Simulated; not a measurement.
# Bi2Na2Si3Zn, r2SCAN: a self-consistent calculation at fixed positions

Program: an electronic-structure code (development build), plane waves with its own PAW datasets. The cell is a crystal's, with a point defect. It was generated, and needn't be a real material.

## Input

Lengths are in Å, energies in eV and positions fractional. Keys for the starting density, mixing and convergence are left out.

```yaml
crystal:
  lattice:
    - [4.045154, 3.842599, 0.00226]
    - [4.013643, -3.810497, -0.005632]
    - [3.923423, 0.010558, -5.071335]
  atoms:
    - { symbol: Bi, position: [0.135444, 0.861686, 0.746508] }
    - { symbol: Bi, position: [0.873466, 0.087625, 0.271488] }
    - { symbol: Na, position: [0.634061, 0.387749, 0.738339] }
    - { symbol: Na, position: [0.358515, 0.595157, 0.24789] }
    - { symbol: Si, position: [0.728266, 0.86113, 0.736799] }
    - { symbol: Si, position: [0.130162, 0.324093, 0.748567] }
    - { symbol: Si, position: [0.295502, 0.125123, 0.229922] }
    - { symbol: Zn, position: [0.825223, 0.69851, 0.277489] }
kpoints:
  mp_grid: { grid: [4, 4, 4], shift: [0.0, 0.5, 0.5] }
magnetization:
  spin_polarized: false
scf:
  occupations: { method: methfessel_paxton, width: 0.0587 }
  lower_state_search: "off"
hamiltonian:
  pseudopotentials: { kind: paw }
  xc: r2scan
basis:
  ecutwfc: 500
```

## Result

- Free energy: -33031.6113 eV per cell, -4128.9514 eV per atom (its zero depends on the PAW datasets)
- Energy extrapolated to zero smearing: -33031.6114 eV per cell
- Valence electrons: 72
- k-points at the start of the run: 32
- Spin: not polarised

Electrons near each atom are the smooth valence density's integral over a sphere (radii in Å: Bi 1.40, Na 1.40, Si 1.40, Zn 1.40). The spheres may overlap, only waves up to 11 Å⁻¹ are summed, and the values aren't ionic charges.

| Atom | Electrons |
|---|---|
| Bi 1 | 13.22 |
| Bi 2 | 13.51 |
| Na 3 | 8.64 |
| Na 4 | 8.55 |
| Si 5 | 3.61 |
| Si 6 | 3.27 |
| Si 7 | 3.54 |
| Zn 8 | 11.66 |

Long-wave Fourier components of the smooth valence density, as its integral over the cell times exp(-iG·r), in electrons:

| h k l | d, Å | Re | Im |
|---|---|---|---|
| 0 0 1 | 5.070 | -3.96 | -7.50 |
| 1 0 0 | 4.915 | 10.8 | 6.71 |
| 0 1 0 | 4.878 | 3.72 | 9.71 |
| 1 0 1 | 4.851 | 8.93 | -6.65 |
| 0 1 1 | 4.827 | 2.49 | -0.81 |
| 1 1 1 | 4.029 | 4.98 | 7.52 |
| 1 -1 0 | 3.826 | 10.8 | -5.48 |
| 1 1 0 | 3.186 | 17.8 | 4.24 |
| 1 1 2 | 3.123 | -18.9 | -5.78 |
| 1 -1 -1 | 3.057 | -21.5 | 9.19 |
| 1 -1 1 | 3.051 | 19.0 | -8.16 |
| 1 0 -1 | 2.910 | -8.57 | 0.88 |
| 0 1 -1 | 2.900 | -5.42 | -1.69 |
| 1 0 2 | 2.870 | -9.10 | -2.29 |

This state isn't known to be the ground state.
